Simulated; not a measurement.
# Ga2Rh2Al8, r2SCAN: a self-consistent calculation at fixed positions

Program: an electronic-structure code (development build), plane waves with its own PAW datasets. The cell is a known structure type with other elements put in, then strained and with its atoms displaced. It was generated, and needn't be a real material.

## Input

Lengths are in Å, energies in eV and positions fractional. Keys for the starting density, mixing and convergence are left out.

```yaml
crystal:
  lattice:
    - [3.994627, 0.027928, -0.00741]
    - [1.944176, -7.538374, -0.016972]
    - [0.011962, -0.011256, -6.46276]
  atoms:
    - { symbol: Ga, position: [0.40232, 0.213087, 0.782535] }
    - { symbol: Ga, position: [0.608458, 0.757725, 0.241311] }
    - { symbol: Rh, position: [0.718053, 0.570101, 0.772464] }
    - { symbol: Rh, position: [0.243075, 0.436288, 0.255056] }
    - { symbol: Al, position: [0.15223, 0.628383, 0.930359] }
    - { symbol: Al, position: [0.757957, 0.40779, 0.456985] }
    - { symbol: Al, position: [0.836942, 0.395116, 0.021545] }
    - { symbol: Al, position: [0.2009, 0.643993, 0.561111] }
    - { symbol: Al, position: [0.546917, 0.85265, 0.765524] }
    - { symbol: Al, position: [0.454349, 0.161873, 0.238789] }
    - { symbol: Al, position: [0.991002, 0.96216, 0.005511] }
    - { symbol: Al, position: [0.075688, 0.029246, 0.506872] }
kpoints:
  mp_grid: { grid: [5, 3, 3], shift: [0.0, 0.0, 0.0] }
magnetization:
  spin_polarized: false
scf:
  occupations: { method: fermi_dirac }
  lower_state_search: "off"
hamiltonian:
  pseudopotentials: { kind: paw }
  xc: r2scan
basis:
  ecutwfc: 500
```

## Result

- Free energy: -24732.8169 eV per cell, -2061.0681 eV per atom (its zero depends on the PAW datasets)
- Energy extrapolated to zero smearing: -24732.7336 eV per cell
- Valence electrons: 84
- k-points at the start of the run: 23
- Spin: not polarised

Electrons near each atom are the smooth valence density's integral over a sphere (radii in Å: Ga 1.40, Rh 1.40, Al 1.40). The spheres may overlap, only waves up to 11 Å⁻¹ are summed, and the values aren't ionic charges.

| Atom | Electrons |
|---|---|
| Ga 1 | 11.87 |
| Ga 2 | 11.85 |
| Rh 3 | 17.27 |
| Rh 4 | 16.94 |
| Al 5 | 2.97 |
| Al 6 | 2.51 |
| Al 7 | 2.92 |
| Al 8 | 2.49 |
| Al 9 | 2.62 |
| Al 10 | 2.54 |
| Al 11 | 2.08 |
| Al 12 | 1.96 |

Long-wave Fourier components of the smooth valence density, as its integral over the cell times exp(-iG·r), in electrons:

| h k l | d, Å | Re | Im |
|---|---|---|---|
| 0 1 0 | 7.552 | -25.1 | 1.71 |
| 0 0 1 | 6.463 | 5.09 | 0.51 |
| 0 1 1 | 4.919 | 5.22 | 2.06 |
| 0 1 -1 | 4.902 | -6.76 | -2.17 |
| 1 0 0 | 3.875 | -16.7 | -0.10 |
| 1 1 0 | 3.848 | -21.4 | -2.01 |
| 0 2 0 | 3.776 | -0.79 | -4.12 |
| 1 0 1 | 3.327 | -12.9 | -1.18 |
| 1 0 -1 | 3.319 | 9.37 | 4.49 |
| 1 1 1 | 3.313 | 5.98 | 1.35 |
| 1 1 -1 | 3.300 | -11.1 | -2.07 |
| 0 2 1 | 3.265 | 20.4 | -1.32 |
| 0 2 -1 | 3.255 | -23.3 | -2.03 |
| 0 0 2 | 3.231 | -38.4 | 6.92 |

This state isn't known to be the ground state.
